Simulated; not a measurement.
# Te4K4Mn2, a composed functional: a self-consistent calculation at fixed positions

Program: an electronic-structure code (development build), plane waves with its own PAW datasets. The cell is a slab in vacuum. It was generated, and needn't be a real material.

## Input

Lengths are in Å, energies in eV and positions fractional. Keys for the starting density, mixing and convergence are left out.

```yaml
crystal:
  lattice:
    - [8.874747, 0.0, 0.0]
    - [2.556138, 8.391308, 0.0]
    - [0.0, 0.0, 20.165244]
  atoms:
    - { symbol: Te, position: [0.757075, 0.01961, 0.54794288] }
    - { symbol: Te, position: [0.789983, 0.439291, 0.44051375] }
    - { symbol: Te, position: [0.220465, 0.011666, 0.42151734] }
    - { symbol: Te, position: [0.345177, 0.446437, 0.57614253] }
    - { symbol: K, position: [0.114503, 0.164865, 0.57848266] }
    - { symbol: K, position: [0.450632, 0.272676, 0.42319435] }
    - { symbol: K, position: [0.063206, 0.67063, 0.45131863] }
    - { symbol: K, position: [0.519844, 0.785136, 0.54853788] }
    - { symbol: Mn, position: [0.676464, 0.338604, 0.56767344] }
    - { symbol: Mn, position: [0.893732, 0.105887, 0.4286457] }
kpoints:
  mp_grid: { grid: [2, 2, 1], shift: [0.0, 0.0, 0.0] }
magnetization:
  spin_polarized: false
scf:
  occupations: { method: fermi_dirac }
  lower_state_search: "off"
hamiltonian:
  pseudopotentials: { kind: paw }
  xc:
    exchange: { pbe: { weight: 1.0, kappa: 0.963, mu: 0.2146 } }
    correlation: pbe
efield:
  axis: 3
  dipole_correction: true
basis:
  ecutwfc: 420
```

## Result

- Free energy: -41860.9540 eV per cell, -4186.0954 eV per atom (its zero depends on the PAW datasets)
- Energy extrapolated to zero smearing: -41860.5400 eV per cell
- Valence electrons: 130
- k-points at the start of the run: 4
- Spin: not polarised

Electrons near each atom are the smooth valence density's integral over a sphere (radii in Å: Te 1.40, K 1.40, Mn 1.40). The spheres may overlap, only waves up to 11 Å⁻¹ are summed, and the values aren't ionic charges.

| Atom | Electrons |
|---|---|
| Te 1 | 14.08 |
| Te 2 | 14.03 |
| Te 3 | 14.08 |
| Te 4 | 14.07 |
| K 5 | 7.80 |
| K 6 | 7.81 |
| K 7 | 7.80 |
| K 8 | 7.80 |
| Mn 9 | 13.94 |
| Mn 10 | 13.93 |

Long-wave Fourier components of the smooth valence density, as its integral over the cell times exp(-iG·r), in electrons:

| h k l | d, Å | Re | Im |
|---|---|---|---|
| 0 0 1 | 20.165 | -117 | -1.54 |
| 0 0 2 | 10.083 | 82.5 | 2.33 |
| 1 0 0 | 8.490 | 1.33 | 13.9 |
| 0 1 0 | 8.391 | 6.25 | -34.2 |
| 1 0 1 | 7.824 | -3.00 | -26.2 |
| 1 0 -1 | 7.824 | 0.40 | -2.30 |
| 0 1 1 | 7.747 | -4.78 | 21.7 |
| 0 1 -1 | 7.747 | -6.43 | 37.8 |
| 1 1 0 | 7.090 | 31.4 | -1.31 |
| 0 0 3 | 6.722 | -36.6 | -1.95 |
| 1 1 1 | 6.688 | -39.0 | 0.77 |
| 1 1 -1 | 6.688 | -17.2 | 0.61 |
| 1 0 2 | 6.494 | 4.48 | 36.2 |
| 1 0 -2 | 6.494 | -2.08 | -6.56 |

This state isn't known to be the ground state.
